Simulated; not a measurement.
# Ga2Sn2Ba3, PBE: a self-consistent calculation at fixed positions

Program: an electronic-structure code (development build), plane waves with its own PAW datasets. The cell is a known structure type with other elements put in, then strained and with its atoms displaced. It was generated, and needn't be a real material.

## Input

Lengths are in Å, energies in eV and positions fractional. Keys for the starting density, mixing and convergence are left out.

```yaml
crystal:
  lattice:
    - [-0.039737, -0.022952, 5.420653]
    - [4.733273, -0.001321, -0.034904]
    - [2.383538, 10.57813, -2.773055]
  atoms:
    - { symbol: Ga, position: [0.435346, 0.08, 0.86493] }
    - { symbol: Ga, position: [0.559855, 0.941366, 0.119788] }
    - { symbol: Sn, position: [0.371657, 0.63032, 0.723586] }
    - { symbol: Sn, position: [0.641757, 0.374232, 0.263429] }
    - { symbol: Ba, position: [0.009146, 0.502879, 0.999149] }
    - { symbol: Ba, position: [0.189625, 0.826741, 0.366932] }
    - { symbol: Ba, position: [0.824744, 0.180575, 0.637102] }
kpoints:
  mp_grid: { grid: [4, 4, 2], shift: [0.5, 0.5, 0.5] }
magnetization:
  spin_polarized: false
scf:
  occupations: { method: fermi_dirac }
  lower_state_search: "off"
hamiltonian:
  pseudopotentials: { kind: paw }
  xc: pbe
basis:
  ecutwfc: 420
```

## Result

- Free energy: -37467.2807 eV per cell, -5352.4687 eV per atom (its zero depends on the PAW datasets)
- Energy extrapolated to zero smearing: -37467.2261 eV per cell
- Valence electrons: 84
- k-points at the start of the run: 16
- Spin: not polarised

Electrons near each atom are the smooth valence density's integral over a sphere (radii in Å: Ga 1.40, Sn 1.40, Ba 1.40). The spheres may overlap, only waves up to 11 Å⁻¹ are summed, and the values aren't ionic charges.

| Atom | Electrons |
|---|---|
| Ga 1 | 11.89 |
| Ga 2 | 11.87 |
| Sn 3 | 12.26 |
| Sn 4 | 12.23 |
| Ba 5 | 7.33 |
| Ba 6 | 7.34 |
| Ba 7 | 7.34 |

Long-wave Fourier components of the smooth valence density, as its integral over the cell times exp(-iG·r), in electrons:

| h k l | d, Å | Re | Im |
|---|---|---|---|
| 0 0 1 | 10.567 | 11.3 | 0.90 |
| 0 0 2 | 5.284 | -18.1 | -1.78 |
| 1 0 -1 | 5.261 | -23.9 | 1.35 |
| 1 0 0 | 5.239 | -24.1 | -0.30 |
| 0 1 0 | 4.619 | 3.98 | -1.13 |
| 0 1 1 | 4.618 | 5.31 | -0.83 |
| 1 0 -2 | 4.314 | 4.66 | -1.70 |
| 1 0 1 | 4.278 | 4.44 | -0.20 |
| 0 1 -1 | 3.930 | 8.14 | -1.46 |
| 0 1 2 | 3.927 | 10.7 | 1.90 |
| 1 -1 -1 | 3.591 | 3.46 | -1.86 |
| 1 1 0 | 3.539 | 3.33 | -0.30 |
| 0 0 3 | 3.522 | 4.29 | -1.43 |
| 1 -1 -2 | 3.406 | -26.9 | 0.72 |

This state isn't known to be the ground state.
